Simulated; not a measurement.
# Hg2O4, PBE: a self-consistent calculation at fixed positions

Program: an electronic-structure code (development build), plane waves with its own PAW datasets. The cell is strained, with displaced atoms. It was generated, and needn't be a real material.

## Input

Lengths are in Å, energies in eV and positions fractional. Keys for the starting density, mixing and convergence are left out.

```yaml
crystal:
  lattice:
    - [2.237043, 2.831617, -0.051315]
    - [2.264827, -2.854368, 0.100657]
    - [2.169583, 0.174525, -6.795566]
  atoms:
    - { symbol: Hg, position: [0.991299, 0.029771, 0.017433] }
    - { symbol: Hg, position: [0.022883, 0.019502, 0.49599] }
    - { symbol: O, position: [0.537081, 0.543553, 0.357258] }
    - { symbol: O, position: [0.495542, 0.46967, 0.865572] }
    - { symbol: O, position: [0.499689, 0.525441, 0.151831] }
    - { symbol: O, position: [0.512489, 0.546746, 0.638439] }
kpoints:
  mp_grid: { grid: [5, 5, 3], shift: [0.5, 0.0, 0.5] }
magnetization:
  spin_polarized: false
scf:
  occupations: { method: fermi_dirac, width: 0.0237 }
  lower_state_search: "off"
hamiltonian:
  pseudopotentials: { kind: paw }
  xc: pbe
basis:
  ecutwfc: 420
```

## Result

- Free energy: -29884.5015 eV per cell, -4980.7503 eV per atom (its zero depends on the PAW datasets)
- Energy extrapolated to zero smearing: -29884.4985 eV per cell
- Valence electrons: 64
- k-points at the start of the run: 38
- Spin: not polarised

Electrons near each atom are the smooth valence density's integral over a sphere (radii in Å: Hg 1.40, O 0.95). The spheres may overlap, only waves up to 11 Å⁻¹ are summed, and the values aren't ionic charges.

| Atom | Electrons |
|---|---|
| Hg 1 | 18.51 |
| Hg 2 | 18.44 |
| O 3 | 5.55 |
| O 4 | 5.49 |
| O 5 | 5.56 |
| O 6 | 5.48 |

Long-wave Fourier components of the smooth valence density, as its integral over the cell times exp(-iG·r), in electrons:

| h k l | d, Å | Re | Im |
|---|---|---|---|
| 0 0 1 | 6.812 | -0.25 | -2.88 |
| 0 1 0 | 3.473 | 9.03 | -1.77 |
| 1 0 1 | 3.414 | 0.74 | 0.16 |
| 0 0 2 | 3.406 | 23.3 | -2.10 |
| 1 0 0 | 3.388 | 8.65 | 0.09 |
| 0 1 1 | 3.387 | 0.65 | -4.01 |
| 0 1 -1 | 2.865 | -1.03 | -1.18 |
| 1 -1 0 | 2.840 | 39.5 | 3.62 |
| 1 0 2 | 2.800 | 26.0 | -3.31 |
| 1 0 -1 | 2.757 | -0.53 | 2.74 |
| 0 1 2 | 2.726 | 26.6 | -6.04 |
| 1 -1 1 | 2.673 | 0.26 | 0.32 |
| 1 -1 -1 | 2.572 | -1.21 | 3.95 |
| 0 0 3 | 2.271 | -0.55 | -2.46 |

This state isn't known to be the ground state.
